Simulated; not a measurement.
# I, a composed functional: a self-consistent calculation at fixed positions

Program: an electronic-structure code (development build), plane waves with its own PAW datasets. The system is an isolated atom, molecule or cluster in a periodic box.

## Input

Lengths are in Å, energies in eV and positions fractional. Keys for the starting density, mixing and convergence are left out.

```yaml
crystal:
  lattice:
    - [10.116515, 0.0, 0.0]
    - [0.0, 10.116515, 0.0]
    - [0.0, 0.0, 10.116515]
  atoms:
    - { symbol: I, position: [0.5, 0.5, 0.5], spin: 1.0 }
kpoints:
  mp_grid: { grid: [1, 1, 1], shift: [0.0, 0.0, 0.0] }
magnetization:
  spin_polarized: true
scf:
  occupations: { method: fermi_dirac, width: 0.0995 }
hamiltonian:
  pseudopotentials: { kind: paw }
  xc: { exchange: { rpw86: 0.22, slater: 0.78 }, correlation: lyp }
basis:
  ecutwfc: 420
```

## Result

- Free energy: -7348.7112 eV per cell, -7348.7112 eV per atom (its zero depends on the PAW datasets)
- Energy extrapolated to zero smearing: -7348.6131 eV per cell
- Valence electrons: 17
- k-points at the start of the run: 1
- Spin: collinear
- Total spin moment of the cell: about 1.0 μB

Electrons near each atom are the smooth valence density's integral over a sphere (radii in Å: I 1.40). The spheres may overlap, only waves up to 11 Å⁻¹ are summed, and the values aren't ionic charges. The spin moments are the program's own, from other spheres that don't overlap.

| Atom | Electrons | Spin moment, μB |
|---|---|---|
| I 1 | 14.87 | 0.98 |

Long-wave Fourier components of the smooth valence density, as its integral over the cell times exp(-iG·r), in electrons:

| h k l | d, Å | Re | Im |
|---|---|---|---|
| 0 0 1 | 10.117 | -16.1 | 0.00 |
| 0 1 0 | 10.117 | -16.1 | 0.00 |
| 1 0 0 | 10.117 | -16.1 | 0.00 |
| 0 1 1 | 7.154 | 15.2 | 0.00 |
| 0 1 -1 | 7.154 | 15.2 | 0.00 |
| 1 0 1 | 7.154 | 15.2 | 0.00 |
| 1 0 -1 | 7.154 | 15.2 | 0.00 |
| 1 1 0 | 7.154 | 15.2 | 0.00 |
| 1 -1 0 | 7.154 | 15.2 | 0.00 |
| 1 1 1 | 5.841 | -14.5 | 0.00 |
| 1 1 -1 | 5.841 | -14.5 | 0.00 |
| 1 -1 1 | 5.841 | -14.5 | 0.00 |
| 1 -1 -1 | 5.841 | -14.5 | 0.00 |
| 0 0 2 | 5.058 | 13.8 | 0.00 |

This state isn't known to be the ground state.
